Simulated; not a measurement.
# InNd3, r2SCAN: a self-consistent calculation at fixed positions

Program: an electronic-structure code (development build), plane waves with its own PAW datasets. The cell matches entry 1538085 of the Crystallography Open Database, at 1.026 times its volume per atom.

## Input

Lengths are in Å, energies in eV and positions fractional. Keys for the starting density, mixing and convergence are left out.

```yaml
crystal:
  lattice:
    - [4.98175029, 0.0, 0.0]
    - [0.0, 4.98175029, 0.0]
    - [0.0, 0.0, 4.98175029]
  atoms:
    - { symbol: In, position: [0.0, 0.0, 0.0] }
    - { symbol: Nd, position: [0.0, 0.5, 0.5], spin: 3.0 }
    - { symbol: Nd, position: [0.5, 0.0, 0.5], spin: 3.0 }
    - { symbol: Nd, position: [0.5, 0.5, 0.0], spin: 3.0 }
kpoints:
  mp_grid: { grid: [4, 4, 4], shift: [0.5, 0.5, 0.5] }
magnetization:
  spin_polarized: true
scf:
  occupations: { method: fermi_dirac }
hamiltonian:
  pseudopotentials: { kind: paw }
  xc: r2scan
basis:
  ecutwfc: 500
```

## Result

- Free energy: -27649.5070 eV per cell, -6912.3768 eV per atom (its zero depends on the PAW datasets)
- Energy extrapolated to zero smearing: -27649.4202 eV per cell
- Valence electrons: 55
- k-points at the start of the run: 32 (the crystal's symmetry wasn't imposed)
- Spin: collinear
- Total spin moment of the cell: about 11.6 μB

Electrons near each atom are the smooth valence density's integral over a sphere (radii in Å: In 1.40, Nd 1.40). The spheres may overlap, only waves up to 11 Å⁻¹ are summed, and the values aren't ionic charges. The spin moments are the program's own, from other spheres that don't overlap.

| Atom | Electrons | Spin moment, μB |
|---|---|---|
| In 1 | 11.53 | -0.20 |
| Nd 2 | 11.61 | 3.70 |
| Nd 3 | 11.61 | 3.70 |
| Nd 4 | 11.61 | 3.70 |

Long-wave Fourier components of the smooth valence density, as its integral over the cell times exp(-iG·r), in electrons:

| h k l | d, Å | Re | Im |
|---|---|---|---|
| 0 0 1 | 4.982 | 0.28 | 0.00 |
| 0 1 0 | 4.982 | 0.28 | 0.00 |
| 1 0 0 | 4.982 | 0.28 | 0.00 |
| 0 1 1 | 3.523 | 0.89 | 0.00 |
| 0 1 -1 | 3.523 | 0.89 | 0.00 |
| 1 0 1 | 3.523 | 0.89 | 0.00 |
| 1 0 -1 | 3.523 | 0.89 | 0.00 |
| 1 1 0 | 3.523 | 0.89 | 0.00 |
| 1 -1 0 | 3.523 | 0.89 | 0.00 |
| 1 1 1 | 2.876 | 25.9 | 0.00 |
| 1 1 -1 | 2.876 | 25.9 | 0.00 |
| 1 -1 1 | 2.876 | 25.9 | 0.00 |
| 1 -1 -1 | 2.876 | 25.9 | 0.00 |
| 0 0 2 | 2.491 | 21.4 | 0.00 |

This state isn't known to be the ground state. An open f shell has many self-consistent states, and a run often ends in a higher one.
